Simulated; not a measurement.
# Ti2Ge, a composed functional +U: a self-consistent calculation at fixed positions

Program: an electronic-structure code (development build), plane waves with its own PAW datasets. The cell is a known structure type with other elements put in, at an estimated volume. It was generated, and needn't be a real material.

## Input

Lengths are in Å, energies in eV and positions fractional. Keys for the starting density, mixing and convergence are left out.

```yaml
crystal:
  lattice:
    - [0.0, 3.16305332, 3.16305332]
    - [3.16305332, 0.0, 3.16305332]
    - [3.16305332, 3.16305332, 0.0]
  atoms:
    - { symbol: Ti, position: [0.25, 0.25, 0.25] }
    - { symbol: Ti, position: [0.75, 0.75, 0.75] }
    - { symbol: Ge, position: [0.0, 0.0, 0.0] }
kpoints:
  mp_grid: { grid: [5, 5, 5], shift: [0.0, 0.0, 0.0] }
magnetization:
  spin_polarized: false
scf:
  occupations: { method: fermi_dirac }
  lower_state_search: "off"
hamiltonian:
  pseudopotentials: { kind: paw }
  xc: { exchange: { slater: 0.63, rpw86: 0.37 }, correlation: pbe }
  hubbard:
    projectors: all-electron-ortho-atomic
    sites: [{ species: Ti, l: d, u_eff: 2.7 }]
basis:
  ecutwfc: 420
```

## Result

- Free energy: -9152.9405 eV per cell, -3050.9802 eV per atom (its zero depends on the PAW datasets)
- Energy extrapolated to zero smearing: -9152.8752 eV per cell
- Valence electrons: 38
- k-points at the start of the run: 10
- Spin: not polarised

Electrons near each atom are the smooth valence density's integral over a sphere (radii in Å: Ti 1.40, Ge 1.40). The spheres may overlap, only waves up to 11 Å⁻¹ are summed, and the values aren't ionic charges.

| Atom | Electrons |
|---|---|
| Ti 1 | 10.63 |
| Ti 2 | 10.63 |
| Ge 3 | 13.18 |

Eigenvalues of the Hubbard occupation matrices (for one spin):

- Ti 1 3d: 0.18 0.18 0.18 0.43 0.43
- Ti 2 3d: 0.18 0.18 0.18 0.43 0.43

Long-wave Fourier components of the smooth valence density, as its integral over the cell times exp(-iG·r), in electrons:

| h k l | d, Å | Re | Im |
|---|---|---|---|
| 0 1 0 | 3.652 | 10.7 | 0.00 |
| 1 0 0 | 3.652 | 10.7 | 0.00 |
| 0 0 1 | 3.652 | 10.7 | 0.00 |
| 1 1 1 | 3.652 | 10.7 | 0.00 |
| 0 1 1 | 3.163 | -4.98 | 0.00 |
| 1 0 1 | 3.163 | -4.98 | 0.00 |
| 1 1 0 | 3.163 | -4.98 | 0.00 |
| 0 1 -1 | 2.237 | 18.9 | 0.00 |
| 1 0 -1 | 2.237 | 18.9 | 0.00 |
| 1 2 1 | 2.237 | 18.9 | 0.00 |
| 1 -1 0 | 2.237 | 18.9 | 0.00 |
| 2 1 1 | 2.237 | 18.9 | 0.00 |
| 1 1 2 | 2.237 | 18.9 | 0.00 |
| 1 2 0 | 1.907 | 6.89 | 0.00 |

This state isn't known to be the ground state.
